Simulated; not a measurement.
# Te2Pb2, a composed functional: a self-consistent calculation at fixed positions

Program: an electronic-structure code (development build), plane waves with its own PAW datasets. The cell is a crystal's, with a point defect. It was generated, and needn't be a real material.

## Input

Lengths are in Å, energies in eV and positions fractional. Keys for the starting density, mixing and convergence are left out.

```yaml
crystal:
  lattice:
    - [-3.164343, 0.008366, 3.164014]
    - [3.145772, -0.008479, 3.145443]
    - [-0.016844, 6.295475, -0.000113]
  atoms:
    - { symbol: Te, position: [0.951222, 0.001562, 0.488608] }
    - { symbol: Pb, position: [0.49898, 0.486234, 0.005378] }
    - { symbol: Te, position: [0.005862, 0.985802, 0.013521] }
    - { symbol: Pb, position: [0.503974, 0.487308, 0.502015] }
kpoints:
  mp_grid: { grid: [3, 3, 2], shift: [0, 0, 0] }
magnetization:
  spin_polarized: false
scf:
  occupations: { method: fermi_dirac, width: 0.0252 }
hamiltonian:
  pseudopotentials: { kind: paw }
  xc:
    exchange: pbe
    correlation: pbe
    exx: { coeff: 0.322, omega: 0.249 }
basis:
  ecutwfc: 420
```

## Result

The hybrid ran on the mesh above. Its free energy and density were then corrected to a 4×4×3 mesh, by adding the change that a PBE run showed between the two meshes.

- Free energy: -37793.6269 eV per cell, -9448.4067 eV per atom (its zero depends on the PAW datasets)
- Valence electrons: 60
- k-points at the start of the run: 10
- Spin: not polarised

Electrons near each atom are the smooth valence density's integral over a sphere (radii in Å: Te 1.40, Pb 1.40). The spheres may overlap, only waves up to 11 Å⁻¹ are summed, and the values aren't ionic charges.

| Atom | Electrons |
|---|---|
| Te 1 | 14.09 |
| Pb 2 | 11.96 |
| Te 3 | 14.09 |
| Pb 4 | 12.00 |

Long-wave Fourier components of the smooth valence density, as its integral over the cell times exp(-iG·r), in electrons:

| h k l | d, Å | Re | Im |
|---|---|---|---|
| 0 0 1 | 6.295 | -0.02 | -2.41 |
| 1 0 0 | 4.475 | 3.50 | 3.42 |
| 0 1 0 | 4.449 | 4.09 | -0.72 |
| 1 0 1 | 3.654 | 0.71 | -5.45 |
| 1 0 -1 | 3.641 | 0.32 | -2.49 |
| 0 1 -1 | 3.640 | -0.09 | 2.53 |
| 0 1 1 | 3.627 | 0.02 | -0.49 |
| 1 -1 0 | 3.155 | 34.6 | 0.38 |
| 1 1 0 | 3.155 | 34.8 | 4.53 |
| 0 0 2 | 3.148 | 34.9 | -0.98 |
| 1 -1 1 | 2.827 | 0.46 | -5.24 |
| 1 1 -1 | 2.821 | 0.09 | -0.37 |
| 1 1 1 | 2.820 | 0.58 | -3.39 |
| 1 -1 -1 | 2.815 | 0.27 | -2.22 |

This state isn't known to be the ground state.
